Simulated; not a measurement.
# Pt8Dy4, PBE: a self-consistent calculation at fixed positions

Program: an electronic-structure code (development build), plane waves with its own PAW datasets. The cell matches entry 2310275 of the Crystallography Open Database, at 0.998 times its volume per atom.

## Input

Lengths are in Å, energies in eV and positions fractional. Keys for the starting density, mixing and convergence are left out.

```yaml
crystal:
  lattice:
    - [3.79577029, 7.59154057, 3.79577029]
    - [3.79577029, 0.0, 3.79577029]
    - [-3.79577029, 0.0, 3.79577029]
  atoms:
    - { symbol: Pt, position: [0.125, 0.625, 0.5] }
    - { symbol: Pt, position: [0.625, 0.625, 0.0] }
    - { symbol: Pt, position: [0.375, 0.625, 0.75] }
    - { symbol: Pt, position: [0.875, 0.625, 0.25] }
    - { symbol: Pt, position: [0.375, 0.625, 0.25] }
    - { symbol: Pt, position: [0.875, 0.625, 0.75] }
    - { symbol: Pt, position: [0.125, 0.125, 0.5] }
    - { symbol: Pt, position: [0.625, 0.125, 0.0] }
    - { symbol: Dy, position: [0.0, 0.0, 0.0], spin: 5.0 }
    - { symbol: Dy, position: [0.5, 0.0, 0.5], spin: -5.0 }
    - { symbol: Dy, position: [0.25, 0.25, 0.0], spin: 5.0 }
    - { symbol: Dy, position: [0.75, 0.25, 0.5], spin: -5.0 }
kpoints:
  mp_grid: { grid: [3, 4, 4], shift: [0.5, 0.5, 0.5] }
magnetization:
  spin_polarized: true
scf:
  occupations: { method: cold, width: 0.0976 }
hamiltonian:
  pseudopotentials: { kind: paw }
  xc: pbe
basis:
  ecutwfc: 420
```

## Result

- Free energy: -142617.9756 eV per cell, -11884.8313 eV per atom (its zero depends on the PAW datasets)
- Energy extrapolated to zero smearing: -142617.9796 eV per cell
- Valence electrons: 224
- k-points at the start of the run: 24 (the crystal's symmetry wasn't imposed)
- Spin: collinear

Electrons near each atom are the smooth valence density's integral over a sphere (radii in Å: Pt 1.40, Dy 1.40). The spheres may overlap, only waves up to 11 Å⁻¹ are summed, and the values aren't ionic charges. The spin moments are the program's own, from other spheres that don't overlap.

| Atom | Electrons | Spin moment, μB |
|---|---|---|
| Pt 1 | 17.19 | -0.01 |
| Pt 2 | 17.19 | 0.01 |
| Pt 3 | 17.19 | 0.00 |
| Pt 4 | 17.19 | 0.00 |
| Pt 5 | 17.19 | 0.00 |
| Pt 6 | 17.19 | 0.00 |
| Pt 7 | 17.19 | 0.00 |
| Pt 8 | 17.19 | 0.00 |
| Dy 9 | 17.88 | 4.66 |
| Dy 10 | 17.88 | -4.66 |
| Dy 11 | 17.88 | 4.66 |
| Dy 12 | 17.88 | -4.66 |

Long-wave Fourier components of the smooth valence density, as its integral over the cell times exp(-iG·r), in electrons:

| h k l | d, Å | Re | Im |
|---|---|---|---|
| 0 1 0 | 4.383 | -8.60 | 8.60 |
| 1 0 1 | 4.383 | -8.59 | 8.60 |
| 1 0 -1 | 4.383 | -8.60 | 8.59 |
| 2 1 0 | 4.383 | -8.60 | -8.60 |
| 0 0 2 | 2.684 | 46.0 | 0.00 |
| 2 2 0 | 2.684 | 46.0 | 0.00 |
| 1 -1 1 | 2.684 | 46.0 | 0.00 |
| 1 -1 -1 | 2.684 | 46.0 | 0.00 |
| 3 1 1 | 2.684 | 46.0 | 0.01 |
| 3 1 -1 | 2.684 | 46.0 | -0.01 |
| 1 2 1 | 2.289 | 42.4 | 42.4 |
| 0 1 2 | 2.289 | 42.4 | -42.4 |
| 0 1 -2 | 2.289 | 42.4 | -42.4 |
| 1 2 -1 | 2.289 | 42.4 | 42.4 |

This state isn't known to be the ground state. An open f shell has many self-consistent states, and a run often ends in a higher one.
